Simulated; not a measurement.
# BrCs2Cl6, a composed functional: a self-consistent calculation at fixed positions

Program: an electronic-structure code (development build), plane waves with its own PAW datasets. The cell is a known structure type with other elements put in, at an estimated volume. It was generated, and needn't be a real material.

## Input

Lengths are in Å, energies in eV and positions fractional. Keys for the starting density, mixing and convergence are left out.

```yaml
crystal:
  lattice:
    - [0.0, 5.211721, 5.211721]
    - [5.211721, 0.0, 5.211721]
    - [5.211721, 5.211721, 0.0]
  atoms:
    - { symbol: Br, position: [0.0, 0.0, 0.0] }
    - { symbol: Cs, position: [0.25, 0.25, 0.25] }
    - { symbol: Cs, position: [0.75, 0.75, 0.75] }
    - { symbol: Cl, position: [0.77, 0.23, 0.23] }
    - { symbol: Cl, position: [0.23, 0.77, 0.23] }
    - { symbol: Cl, position: [0.23, 0.77, 0.77] }
    - { symbol: Cl, position: [0.77, 0.23, 0.77] }
    - { symbol: Cl, position: [0.23, 0.23, 0.77] }
    - { symbol: Cl, position: [0.77, 0.77, 0.23] }
kpoints:
  mp_grid: { grid: [3, 3, 3], shift: [0.0, 0.0, 0.0] }
magnetization:
  spin_polarized: false
scf:
  occupations: { method: fermi_dirac }
  lower_state_search: "off"
hamiltonian:
  pseudopotentials: { kind: paw }
  xc: { exchange: b88, correlation: pbe }
basis:
  ecutwfc: 420
```

## Result

- Free energy: -20688.9115 eV per cell, -2298.7679 eV per atom (its zero depends on the PAW datasets)
- Energy extrapolated to zero smearing: -20688.8324 eV per cell
- Valence electrons: 67
- k-points at the start of the run: 4
- Spin: not polarised

Electrons near each atom are the smooth valence density's integral over a sphere (radii in Å: Br 1.40, Cs 1.40, Cl 1.28). The spheres may overlap, only waves up to 11 Å⁻¹ are summed, and the values aren't ionic charges.

| Atom | Electrons |
|---|---|
| Br 1 | 6.13 |
| Cs 2 | 6.69 |
| Cs 3 | 6.69 |
| Cl 4 | 6.17 |
| Cl 5 | 6.17 |
| Cl 6 | 6.17 |
| Cl 7 | 6.17 |
| Cl 8 | 6.17 |
| Cl 9 | 6.17 |

Long-wave Fourier components of the smooth valence density, as its integral over the cell times exp(-iG·r), in electrons:

| h k l | d, Å | Re | Im |
|---|---|---|---|
| 0 0 1 | 6.018 | 9.78 | 0.00 |
| 0 1 0 | 6.018 | 9.78 | 0.00 |
| 1 0 0 | 6.018 | 9.78 | 0.00 |
| 1 1 1 | 6.018 | 9.78 | 0.00 |
| 0 1 1 | 5.212 | 4.46 | 0.00 |
| 1 0 1 | 5.212 | 4.46 | 0.00 |
| 1 1 0 | 5.212 | 4.46 | 0.00 |
| 1 2 1 | 3.685 | 3.55 | 0.00 |
| 2 1 1 | 3.685 | 3.55 | 0.00 |
| 0 1 -1 | 3.685 | 3.55 | 0.00 |
| 1 0 -1 | 3.685 | 3.55 | 0.00 |
| 1 1 2 | 3.685 | 3.55 | 0.00 |
| 1 -1 0 | 3.685 | 3.55 | 0.00 |
| 0 1 2 | 3.143 | 1.88 | 0.00 |

This state isn't known to be the ground state.
